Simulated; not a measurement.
# LiBr, a composed functional: a self-consistent calculation at fixed positions

Program: an electronic-structure code (development build), plane waves with its own PAW datasets. The cell is a known structure type with other elements put in, then strained and with its atoms displaced. It was generated, and needn't be a real material.

## Input

Lengths are in Å, energies in eV and positions fractional. Keys for the starting density, mixing and convergence are left out.

```yaml
crystal:
  lattice:
    - [3.521345, -4.3e-05, 0.001409]
    - [-4.3e-05, 3.509997, -0.000526]
    - [0.001409, -0.000526, 3.519544]
  atoms:
    - { symbol: Li, position: [0.940233, 0.007211, 0.990541] }
    - { symbol: Br, position: [0.485669, 0.517774, 0.469295] }
kpoints:
  mp_grid: { grid: [5, 5, 5], shift: [0.5, 0.5, 0.5] }
magnetization:
  spin_polarized: false
scf:
  occupations: { method: fermi_dirac }
  lower_state_search: "off"
hamiltonian:
  pseudopotentials: { kind: paw }
  xc:
    exchange: { pbe: { weight: 1.0, kappa: 0.532, mu: 0.2506 } }
    correlation: { pbe: { weight: 1.0, beta: 0.0801 } }
basis:
  ecutwfc: 420
```

## Result

- Free energy: -2995.7370 eV per cell, -1497.8685 eV per atom (its zero depends on the PAW datasets)
- Energy extrapolated to zero smearing: -2995.7370 eV per cell
- Valence electrons: 10
- k-points at the start of the run: 63
- Spin: not polarised

Electrons near each atom are the smooth valence density's integral over a sphere (radii in Å: Li 1.40, Br 1.40). The spheres may overlap, only waves up to 11 Å⁻¹ are summed, and the values aren't ionic charges.

| Atom | Electrons |
|---|---|
| Li 1 | 2.32 |
| Br 2 | 6.09 |

Long-wave Fourier components of the smooth valence density, as its integral over the cell times exp(-iG·r), in electrons:

| h k l | d, Å | Re | Im |
|---|---|---|---|
| 1 0 0 | 3.521 | -1.95 | 0.40 |
| 0 0 1 | 3.519 | -1.76 | -0.62 |
| 0 1 0 | 3.510 | -1.79 | 0.34 |
| 1 0 1 | 2.490 | 3.26 | 1.21 |
| 1 0 -1 | 2.488 | 3.38 | 0.33 |
| 1 -1 0 | 2.486 | 3.29 | 1.04 |
| 1 1 0 | 2.486 | 3.38 | 0.50 |
| 0 1 -1 | 2.486 | 3.38 | -0.71 |
| 0 1 1 | 2.485 | 3.46 | 0.17 |
| 1 -1 1 | 2.031 | 0.60 | 0.39 |
| 1 1 1 | 2.031 | 0.60 | 0.44 |
| 1 1 -1 | 2.030 | 0.67 | 0.58 |
| 1 -1 -1 | 2.030 | 0.61 | 0.53 |
| 2 0 0 | 1.761 | 1.25 | 0.99 |

This state isn't known to be the ground state.
